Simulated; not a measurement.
# Ni2N2Li2Zn2Ag2F6, PBE: a self-consistent calculation at fixed positions

Program: an electronic-structure code (development build), plane waves with its own PAW datasets. The cell is a stack of two films. It was generated, and needn't be a real material.

## Input

Lengths are in Å, energies in eV and positions fractional. Keys for the starting density, mixing and convergence are left out.

```yaml
crystal:
  lattice:
    - [3.735836, 0.002771, 0.003686]
    - [0.002853, 3.843779, 0.00519]
    - [0.014605, 0.019978, 14.776841]
  atoms:
    - { symbol: Ni, position: [0.899754, 0.247242, 0.059696] }
    - { symbol: Ni, position: [0.890353, 0.832265, 0.282139] }
    - { symbol: "N", position: [0.43392, 0.313412, 0.072282] }
    - { symbol: "N", position: [0.416159, 0.732148, 0.28386] }
    - { symbol: Li, position: [0.383558, 0.754093, 0.131648] }
    - { symbol: Li, position: [0.442395, 0.284347, 0.357597] }
    - { symbol: Zn, position: [0.441548, 0.585825, 0.506093] }
    - { symbol: Zn, position: [0.519995, 0.615634, 0.773005] }
    - { symbol: Ag, position: [0.068857, 0.126638, 0.619892] }
    - { symbol: Ag, position: [0.000534, 0.074285, 0.894133] }
    - { symbol: F, position: [0.469468, 0.102234, 0.495317] }
    - { symbol: F, position: [0.481264, 0.165188, 0.786742] }
    - { symbol: F, position: [0.52321, 0.598359, 0.640248] }
    - { symbol: F, position: [0.535602, 0.601952, 0.912158] }
    - { symbol: F, position: [0.009433, 0.587462, 0.488134] }
    - { symbol: F, position: [0.991927, 0.586981, 0.796799] }
kpoints:
  mp_grid: { grid: [5, 5, 2], shift: [0.0, 0.0, 0.0] }
magnetization:
  spin_polarized: false
scf:
  occupations: { method: fermi_dirac }
  lower_state_search: "off"
hamiltonian:
  pseudopotentials: { kind: paw }
  xc: pbe
basis:
  ecutwfc: 420
```

## Result

- Free energy: -39520.9348 eV per cell, -2470.0584 eV per atom (its zero depends on the PAW datasets)
- Energy extrapolated to zero smearing: -39520.8245 eV per cell
- Valence electrons: 156
- k-points at the start of the run: 26
- Spin: not polarised

Electrons near each atom are the smooth valence density's integral over a sphere (radii in Å: Ni 1.38, N 1.02, Li 1.40, Zn 1.40, Ag 1.40, F 0.96). The spheres may overlap, only waves up to 11 Å⁻¹ are summed, and the values aren't ionic charges.

| Atom | Electrons |
|---|---|
| Ni 1 | 17.80 |
| Ni 2 | 17.72 |
| N 3 | 4.68 |
| N 4 | 4.70 |
| Li 5 | 2.96 |
| Li 6 | 2.87 |
| Zn 7 | 12.76 |
| Zn 8 | 12.61 |
| Ag 9 | 17.80 |
| Ag 10 | 17.85 |
| F 11 | 6.76 |
| F 12 | 6.79 |
| F 13 | 6.71 |
| F 14 | 6.65 |
| F 15 | 6.84 |
| F 16 | 6.79 |

Long-wave Fourier components of the smooth valence density, as its integral over the cell times exp(-iG·r), in electrons:

| h k l | d, Å | Re | Im |
|---|---|---|---|
| 0 0 1 | 14.777 | -1.14 | 22.7 |
| 0 0 2 | 7.388 | 3.78 | 2.78 |
| 0 0 3 | 4.926 | -7.61 | 13.1 |
| 0 1 0 | 3.844 | 1.30 | -2.89 |
| 1 0 0 | 3.736 | 10.9 | 4.54 |
| 0 1 1 | 3.722 | 17.7 | -24.3 |
| 0 1 -1 | 3.717 | -5.76 | -11.9 |
| 0 0 4 | 3.694 | 7.35 | -34.9 |
| 1 0 1 | 3.624 | 24.6 | 6.81 |
| 1 0 -1 | 3.620 | 4.17 | 22.1 |
| 0 1 2 | 3.414 | -24.1 | -25.1 |
| 0 1 -2 | 3.406 | 15.4 | -30.5 |
| 1 0 2 | 3.337 | -2.26 | -8.18 |
| 1 0 -2 | 3.331 | 8.03 | -4.61 |

This state isn't known to be the ground state.
